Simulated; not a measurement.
# Li4O8Co4, PBE +U: a self-consistent calculation at fixed positions

Program: an electronic-structure code (development build), plane waves with its own PAW datasets. The cell is a known structure type with other elements put in, at an estimated volume. It was generated, and needn't be a real material.

## Input

Lengths are in Å, energies in eV and positions fractional. Keys for the starting density, mixing and convergence are left out.

```yaml
crystal:
  lattice:
    - [5.108027, 0.0, 0.0]
    - [0.0, 6.028325, 0.0]
    - [0.0, 0.0, 4.738772]
  atoms:
    - { symbol: Li, position: [0.418, 0.128, 0.51], spin: 0.0 }
    - { symbol: Li, position: [0.582, 0.872, 0.01], spin: 0.0 }
    - { symbol: Li, position: [0.082, 0.628, 0.01], spin: 0.0 }
    - { symbol: Li, position: [0.918, 0.372, 0.51], spin: 0.0 }
    - { symbol: O, position: [0.0682, 0.1117, 0.3695], spin: 0.0 }
    - { symbol: O, position: [0.9318, 0.8883, 0.8695], spin: 0.0 }
    - { symbol: O, position: [0.4318, 0.6117, 0.8695], spin: 0.0 }
    - { symbol: O, position: [0.5682, 0.3883, 0.3695], spin: 0.0 }
    - { symbol: Co, position: [0.08226, 0.12627, 0.0], spin: 3.0 }
    - { symbol: Co, position: [0.91774, 0.87373, 0.5], spin: -3.0 }
    - { symbol: Co, position: [0.41774, 0.62627, 0.5], spin: 3.0 }
    - { symbol: Co, position: [0.58226, 0.37373, 0.0], spin: -3.0 }
    - { symbol: O, position: [0.4069, 0.1376, 0.8937], spin: 0.0 }
    - { symbol: O, position: [0.5931, 0.8624, 0.3937], spin: 0.0 }
    - { symbol: O, position: [0.0931, 0.6376, 0.3937], spin: 0.0 }
    - { symbol: O, position: [0.9069, 0.3624, 0.8937], spin: 0.0 }
kpoints:
  mp_grid: { grid: [4, 3, 4], shift: [0.0, 0.0, 0.0] }
magnetization:
  spin_polarized: true
scf:
  occupations: { method: fermi_dirac }
hamiltonian:
  pseudopotentials: { kind: paw }
  xc: pbe
  hubbard:
    projectors: all-electron-ortho-atomic
    sites: [{ species: Co, l: d, u: 4.54, j: 0.88 }]
basis:
  ecutwfc: 420
```

## Result

- Free energy: -25854.1585 eV per cell, -1615.8849 eV per atom (its zero depends on the PAW datasets)
- Energy extrapolated to zero smearing: -25854.1494 eV per cell
- Valence electrons: 128
- k-points at the start of the run: 21
- Spin: collinear
- Total spin moment of the cell: about 0.0 μB

Electrons near each atom are the smooth valence density's integral over a sphere (radii in Å: Li 1.40, O 0.95, Co 1.39). The spheres may overlap, only waves up to 11 Å⁻¹ are summed, and the values aren't ionic charges. The spin moments are the program's own, from other spheres that don't overlap.

| Atom | Electrons | Spin moment, μB |
|---|---|---|
| Li 1 | 4.30 | 0.00 |
| Li 2 | 4.30 | 0.00 |
| Li 3 | 4.30 | 0.00 |
| Li 4 | 4.30 | 0.00 |
| O 5 | 5.86 | 0.00 |
| O 6 | 5.86 | 0.00 |
| O 7 | 5.86 | 0.00 |
| O 8 | 5.86 | 0.00 |
| Co 9 | 18.58 | 2.41 |
| Co 10 | 18.58 | -2.41 |
| Co 11 | 18.58 | 2.41 |
| Co 12 | 18.58 | -2.41 |
| O 13 | 5.86 | 0.00 |
| O 14 | 5.86 | 0.00 |
| O 15 | 5.86 | 0.00 |
| O 16 | 5.86 | 0.00 |

Long-wave Fourier components of the smooth valence density, as its integral over the cell times exp(-iG·r), in electrons:

| h k l | d, Å | Re | Im |
|---|---|---|---|
| 1 1 0 | 3.897 | 31.5 | 0.00 |
| 1 -1 0 | 3.897 | 31.5 | 0.00 |
| 0 1 1 | 3.725 | 0.39 | -35.7 |
| 0 1 -1 | 3.725 | -0.39 | -35.7 |
| 0 2 0 | 3.014 | -0.94 | 0.00 |
| 1 1 1 | 3.010 | -0.11 | -15.7 |
| 1 1 -1 | 3.010 | 0.11 | -15.7 |
| 1 -1 1 | 3.010 | -0.11 | -15.7 |
| 1 -1 -1 | 3.010 | 0.11 | -15.7 |
| 1 2 0 | 2.596 | -41.7 | 0.00 |
| 1 -2 0 | 2.596 | 41.7 | 0.00 |
| 2 0 0 | 2.554 | 43.6 | 0.00 |
| 0 0 2 | 2.369 | 52.3 | 28.8 |
| 2 1 0 | 2.352 | -19.0 | 0.00 |

This state isn't known to be the ground state.
